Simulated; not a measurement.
# Cu3SbS4, r2SCAN: a self-consistent calculation at fixed positions

Program: an electronic-structure code (development build), plane waves with its own PAW datasets. The cell matches entry 9011133 of the Crystallography Open Database, at 0.972 times its volume per atom.

## Input

Lengths are in Å, energies in eV and positions fractional. Keys for the starting density, mixing and convergence are left out.

```yaml
crystal:
  lattice:
    - [-2.66708255, 2.66708255, 5.32624063]
    - [2.66708255, -2.66708255, 5.32624063]
    - [2.66708255, 2.66708255, -5.32624063]
  atoms:
    - { symbol: Cu, position: [0.5, 0.5, 0.0] }
    - { symbol: Cu, position: [0.75, 0.25, 0.5] }
    - { symbol: Cu, position: [0.25, 0.75, 0.5] }
    - { symbol: Sb, position: [0.0, 0.0, 0.0] }
    - { symbol: S, position: [0.387, 0.387, 0.51] }
    - { symbol: S, position: [0.613, 0.123, 0.0] }
    - { symbol: S, position: [0.877, 0.877, 0.49] }
    - { symbol: S, position: [0.123, 0.613, 0.0] }
kpoints:
  mp_grid: { grid: [4, 4, 5], shift: [0.5, 0.5, 0.5] }
magnetization:
  spin_polarized: true
scf:
  occupations: { method: fermi_dirac }
hamiltonian:
  pseudopotentials: { kind: paw }
  xc: r2scan
basis:
  ecutwfc: 500
```

## Result

- Free energy: -30018.5333 eV per cell, -3752.3167 eV per atom (its zero depends on the PAW datasets)
- Energy extrapolated to zero smearing: -30018.5243 eV per cell
- Valence electrons: 96
- k-points at the start of the run: 26
- Spin: collinear, with every site's spin moment under 0.01 μB

Electrons near each atom are the smooth valence density's integral over a sphere (radii in Å: Cu 1.40, Sb 1.40, S 1.32). The spheres may overlap, only waves up to 11 Å⁻¹ are summed, and the values aren't ionic charges.

| Atom | Electrons |
|---|---|
| Cu 1 | 18.73 |
| Cu 2 | 18.91 |
| Cu 3 | 18.91 |
| Sb 4 | 13.28 |
| S 5 | 5.50 |
| S 6 | 5.50 |
| S 7 | 5.50 |
| S 8 | 5.50 |

Long-wave Fourier components of the smooth valence density, as its integral over the cell times exp(-iG·r), in electrons:

| h k l | d, Å | Re | Im |
|---|---|---|---|
| 1 1 -1 | 5.326 | -6.73 | 0.00 |
| 0 1 0 | 4.770 | -5.67 | 0.00 |
| 0 1 -1 | 4.770 | -5.67 | 0.00 |
| 1 0 0 | 4.770 | -5.67 | 0.00 |
| 1 0 -1 | 4.770 | -5.67 | 0.00 |
| 1 -1 0 | 3.772 | -5.70 | 0.00 |
| 0 0 1 | 3.772 | -5.70 | 0.00 |
| 0 2 -1 | 3.078 | 53.2 | -10.9 |
| 1 1 0 | 3.078 | 53.2 | 10.9 |
| 2 0 -1 | 3.078 | 53.2 | -10.9 |
| 1 1 -2 | 3.078 | 53.2 | 10.9 |
| 1 2 -1 | 2.956 | -5.68 | 0.00 |
| 1 2 -2 | 2.956 | -5.68 | 0.00 |
| 2 1 -2 | 2.956 | -5.68 | 0.00 |

This state isn't known to be the ground state.
